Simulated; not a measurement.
# Rh3Sc, LDA: a self-consistent calculation at fixed positions

Program: an electronic-structure code (development build), plane waves with its own PAW datasets. The cell is a crystal's, with a point defect. It was generated, and needn't be a real material.

## Input

Lengths are in Å, energies in eV and positions fractional. Keys for the starting density, mixing and convergence are left out.

```yaml
crystal:
  lattice:
    - [3.814435, 0.08051, -0.021661]
    - [0.08051, 3.759325, -0.027114]
    - [-0.021661, -0.027114, 3.771559]
  atoms:
    - { symbol: Rh, position: [0.043895, 0.474838, 0.508417] }
    - { symbol: Rh, position: [0.497585, 0.010854, 0.518526] }
    - { symbol: Sc, position: [0.493621, 0.512495, 0.013407] }
    - { symbol: Rh, position: [0.008163, 0.998834, 0.974364] }
kpoints:
  mp_grid: { grid: [5, 5, 5], shift: [0.0, 0.0, 0.0] }
magnetization:
  spin_polarized: false
scf:
  occupations: { method: fermi_dirac }
  lower_state_search: "off"
hamiltonian:
  pseudopotentials: { kind: paw }
  xc: lda
basis:
  ecutwfc: 420
```

## Result

- Free energy: -20926.8819 eV per cell, -5231.7205 eV per atom (its zero depends on the PAW datasets)
- Energy extrapolated to zero smearing: -20926.8263 eV per cell
- Valence electrons: 62
- k-points at the start of the run: 63
- Spin: not polarised

Electrons near each atom are the smooth valence density's integral over a sphere (radii in Å: Rh 1.40, Sc 1.40). The spheres may overlap, only waves up to 11 Å⁻¹ are summed, and the values aren't ionic charges.

| Atom | Electrons |
|---|---|
| Rh 1 | 16.68 |
| Rh 2 | 16.68 |
| Sc 3 | 10.27 |
| Rh 4 | 16.65 |

Long-wave Fourier components of the smooth valence density, as the integral over the cell of the density times exp(-iG·r), in electrons:

| h k l | d, Å | Re | Im |
|---|---|---|---|
| 1 0 0 | 3.812 | 4.50 | -4.61 |
| 0 0 1 | 3.771 | -5.04 | 3.50 |
| 0 1 0 | 3.756 | 5.11 | -2.13 |
| 1 1 0 | 2.734 | -3.91 | 1.03 |
| 1 0 -1 | 2.696 | 3.91 | 0.65 |
| 0 1 -1 | 2.680 | 3.59 | 0.05 |
| 1 0 1 | 2.666 | 4.29 | 3.43 |
| 0 1 1 | 2.643 | 3.89 | 5.27 |
| 1 -1 0 | 2.621 | -2.96 | 3.31 |
| 1 1 -1 | 2.233 | 27.8 | -1.38 |
| 1 1 1 | 2.195 | 27.1 | -2.25 |
| 1 -1 1 | 2.154 | 25.8 | -2.81 |
| 1 -1 -1 | 2.150 | 25.7 | -1.99 |
| 2 0 0 | 1.906 | 21.2 | -3.35 |

This state isn't known to be the ground state.
